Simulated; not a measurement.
# Na4KP2, r2SCAN: a self-consistent calculation at fixed positions

Program: an electronic-structure code (development build), plane waves with its own PAW datasets. The cell is a known structure type with other elements put in, at an estimated volume, with no exact symmetry. It was generated, and needn't be a real material.

## Input

Lengths are in Å, energies in eV and positions fractional. Keys for the starting density, mixing and convergence are left out.

```yaml
crystal:
  lattice:
    - [4.95524663, -0.1459085, -0.09347845]
    - [-2.60398438, 4.55831409, 0.05481737]
    - [-0.07409031, -2.97443692, 8.75231077]
  atoms:
    - { symbol: Na, position: [0.18636, 0.410307, 0.62651] }
    - { symbol: Na, position: [0.805348, 0.605477, 0.388374] }
    - { symbol: K, position: [0.975765, 0.967084, 0.001509] }
    - { symbol: P, position: [0.113064, 0.184136, 0.275246] }
    - { symbol: P, position: [0.914738, 0.803049, 0.725256] }
    - { symbol: Na, position: [0.36735, 0.774039, 0.199714] }
    - { symbol: Na, position: [0.592753, 0.191805, 0.797447] }
kpoints:
  mp_grid: { grid: [4, 4, 2], shift: [0.5, 0.5, 0.0] }
magnetization:
  spin_polarized: false
scf:
  occupations: { method: fermi_dirac, width: 0.0172 }
  lower_state_search: "off"
hamiltonian:
  pseudopotentials: { kind: paw }
  xc: r2scan
basis:
  ecutwfc: 500
```

## Result

- Free energy: -9015.0330 eV per cell, -1287.8619 eV per atom (its zero depends on the PAW datasets)
- Energy extrapolated to zero smearing: -9015.0316 eV per cell
- Valence electrons: 55
- k-points at the start of the run: 16
- Spin: not polarised

Electrons near each atom are the smooth valence density's integral over a sphere (radii in Å: Na 1.40, K 1.40, P 1.39). The spheres may overlap, only waves up to 11 Å⁻¹ are summed, and the values aren't ionic charges.

| Atom | Electrons |
|---|---|
| Na 1 | 8.24 |
| Na 2 | 8.25 |
| K 3 | 8.19 |
| P 4 | 4.37 |
| P 5 | 4.38 |
| Na 6 | 8.26 |
| Na 7 | 8.27 |

Long-wave Fourier components of the smooth valence density, as its integral over the cell times exp(-iG·r), in electrons:

| h k l | d, Å | Re | Im |
|---|---|---|---|
| 0 0 1 | 8.753 | -0.73 | 0.55 |
| 0 1 -1 | 4.414 | 2.81 | 0.39 |
| 1 -1 0 | 4.402 | 3.42 | -1.06 |
| 0 0 2 | 4.377 | -11.4 | -0.43 |
| 0 1 0 | 4.242 | 0.31 | 2.42 |
| 1 -1 1 | 4.163 | 0.90 | -0.98 |
| 1 0 0 | 4.155 | 5.67 | -0.76 |
| 1 0 -1 | 4.061 | 1.41 | 0.45 |
| 1 -1 -1 | 3.737 | -1.98 | 0.94 |
| 0 1 -2 | 3.697 | -1.13 | 0.51 |
| 1 0 1 | 3.507 | -4.37 | -0.58 |
| 0 1 1 | 3.412 | 28.5 | 1.19 |
| 1 0 -2 | 3.344 | 28.0 | 4.35 |
| 1 -1 2 | 3.335 | 28.7 | 0.41 |

This state isn't known to be the ground state.
